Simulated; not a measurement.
# Tb3Mn3SiGa2, PBEsol: a self-consistent calculation at fixed positions

Program: an electronic-structure code (development build), plane waves with its own PAW datasets. The cell is strained, with displaced atoms. It was generated, and needn't be a real material.

## Input

Lengths are in Å, energies in eV and positions fractional. Keys for the starting density, mixing and convergence are left out.

```yaml
crystal:
  lattice:
    - [6.856566, 0.036976, -0.002489]
    - [-3.396261, 5.94665, -0.012207]
    - [-0.001522, -0.009497, 4.214462]
  atoms:
    - { symbol: Tb, position: [0.531727, 0.981385, 0.477607] }
    - { symbol: Tb, position: [0.444441, 0.443645, 0.467923] }
    - { symbol: Tb, position: [0.005537, 0.551452, 0.488884] }
    - { symbol: Mn, position: [0.23711, 0.000645, 0.025706] }
    - { symbol: Mn, position: [0.722237, 0.721078, 0.017538] }
    - { symbol: Mn, position: [0.013486, 0.265919, 0.977204] }
    - { symbol: Si, position: [0.017119, 0.021432, 0.514382] }
    - { symbol: Ga, position: [0.343305, 0.667506, 0.014004] }
    - { symbol: Ga, position: [0.686343, 0.346631, 0.001465] }
kpoints:
  mp_grid: { grid: [3, 3, 4], shift: [0.5, 0.5, 0.5] }
magnetization:
  spin_polarized: false
scf:
  occupations: { method: fermi_dirac, width: 0.0398 }
  lower_state_search: "off"
hamiltonian:
  pseudopotentials: { kind: paw }
  xc: pbesol
basis:
  ecutwfc: 420
```

## Result

- Free energy: -49208.8347 eV per cell, -5467.6483 eV per atom (its zero depends on the PAW datasets)
- Energy extrapolated to zero smearing: -49208.5620 eV per cell
- Valence electrons: 132
- k-points at the start of the run: 18
- Spin: not polarised

Electrons near each atom are the smooth valence density's integral over a sphere (radii in Å: Tb 1.40, Mn 1.40, Si 1.40, Ga 1.40). The spheres may overlap, only waves up to 11 Å⁻¹ are summed, and the values aren't ionic charges.

| Atom | Electrons |
|---|---|
| Tb 1 | 16.96 |
| Tb 2 | 17.04 |
| Tb 3 | 16.98 |
| Mn 4 | 14.30 |
| Mn 5 | 14.38 |
| Mn 6 | 14.38 |
| Si 7 | 3.14 |
| Ga 8 | 12.41 |
| Ga 9 | 12.29 |

Long-wave Fourier components of the smooth valence density, as its integral over the cell times exp(-iG·r), in electrons:

| h k l | d, Å | Re | Im |
|---|---|---|---|
| 1 0 0 | 5.972 | -11.0 | -3.55 |
| 0 1 0 | 5.965 | -14.5 | 1.39 |
| 1 -1 0 | 5.917 | -8.98 | 0.96 |
| 0 0 1 | 4.214 | 13.1 | -8.39 |
| 1 1 0 | 3.456 | -6.02 | -15.6 |
| 0 1 -1 | 3.449 | 4.19 | -1.03 |
| 1 0 -1 | 3.448 | 12.4 | -3.37 |
| 1 0 1 | 3.439 | 9.14 | 7.96 |
| 1 -1 1 | 3.435 | 10.1 | -0.71 |
| 0 1 1 | 3.435 | 10.5 | -0.33 |
| 1 -1 -1 | 3.430 | 15.0 | 0.97 |
| 2 -1 0 | 3.428 | -4.74 | 3.70 |
| 1 -2 0 | 3.424 | -4.47 | -6.17 |
| 2 0 0 | 2.986 | 12.6 | -3.25 |

This state isn't known to be the ground state.
